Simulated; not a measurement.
# KCd4P3, a composed functional: a self-consistent calculation at fixed positions

Program: an electronic-structure code (development build), plane waves with its own PAW datasets. The cell is a known structure type with other elements put in, at an estimated volume, with no exact symmetry. It was generated, and needn't be a real material.

## Input

Lengths are in Å, energies in eV and positions fractional. Keys for the starting density, mixing and convergence are left out.

```yaml
crystal:
  lattice:
    - [4.12877028, -0.02184629, 0.0637843]
    - [-2.08330515, 3.55593271, 0.0217307]
    - [-1.89789571, 1.36033547, 11.5788941]
  atoms:
    - { symbol: K, position: [0.546708, 0.536416, 0.498775] }
    - { symbol: Cd, position: [0.092607, 0.899142, 0.266421] }
    - { symbol: Cd, position: [0.899279, 0.130265, 0.729434] }
    - { symbol: Cd, position: [0.322257, 0.707412, 0.906069] }
    - { symbol: Cd, position: [0.723491, 0.310105, 0.096537] }
    - { symbol: P, position: [0.228114, 0.793422, 0.672674] }
    - { symbol: P, position: [0.780047, 0.252864, 0.300328] }
    - { symbol: P, position: [0.976669, 0.979835, 0.999029] }
kpoints:
  mp_grid: { grid: [5, 5, 2], shift: [0.0, 0.0, 0.0] }
magnetization:
  spin_polarized: false
scf:
  occupations: { method: fermi_dirac, width: 0.0197 }
  lower_state_search: "off"
hamiltonian:
  pseudopotentials: { kind: paw }
  xc:
    exchange: { pbe: { weight: 1.0, kappa: 0.584, mu: 0.2574 } }
    correlation: pbe
basis:
  ecutwfc: 420
```

## Result

- Free energy: -36928.1757 eV per cell, -4616.0220 eV per atom (its zero depends on the PAW datasets)
- Energy extrapolated to zero smearing: -36928.1751 eV per cell
- Valence electrons: 104
- k-points at the start of the run: 26
- Spin: not polarised

Electrons near each atom are the smooth valence density's integral over a sphere (radii in Å: K 1.40, Cd 1.40, P 1.39). The spheres may overlap, only waves up to 11 Å⁻¹ are summed, and the values aren't ionic charges.

| Atom | Electrons |
|---|---|
| K 1 | 7.90 |
| Cd 2 | 19.08 |
| Cd 3 | 18.99 |
| Cd 4 | 18.84 |
| Cd 5 | 18.98 |
| P 6 | 4.69 |
| P 7 | 4.92 |
| P 8 | 4.68 |

Long-wave Fourier components of the smooth valence density, as its integral over the cell times exp(-iG·r), in electrons:

| h k l | d, Å | Re | Im |
|---|---|---|---|
| 0 0 1 | 11.585 | 20.0 | -0.65 |
| 0 0 2 | 5.793 | -15.7 | -1.89 |
| 0 0 3 | 3.862 | 5.56 | 1.83 |
| 1 -1 -1 | 3.561 | 15.2 | 4.19 |
| 1 0 0 | 3.546 | 13.1 | 3.97 |
| 1 -1 0 | 3.518 | -13.3 | 2.05 |
| 0 1 0 | 3.515 | 10.1 | 0.00 |
| 0 1 1 | 3.493 | -3.31 | -0.49 |
| 1 0 -1 | 3.450 | -5.92 | 2.46 |
| 1 0 1 | 3.334 | 0.47 | -2.95 |
| 1 -1 -2 | 3.300 | 5.99 | -2.32 |
| 0 1 -1 | 3.248 | -2.26 | 0.00 |
| 1 -1 1 | 3.201 | -56.1 | 0.01 |
| 0 1 2 | 3.196 | -53.0 | 5.15 |

This state isn't known to be the ground state.
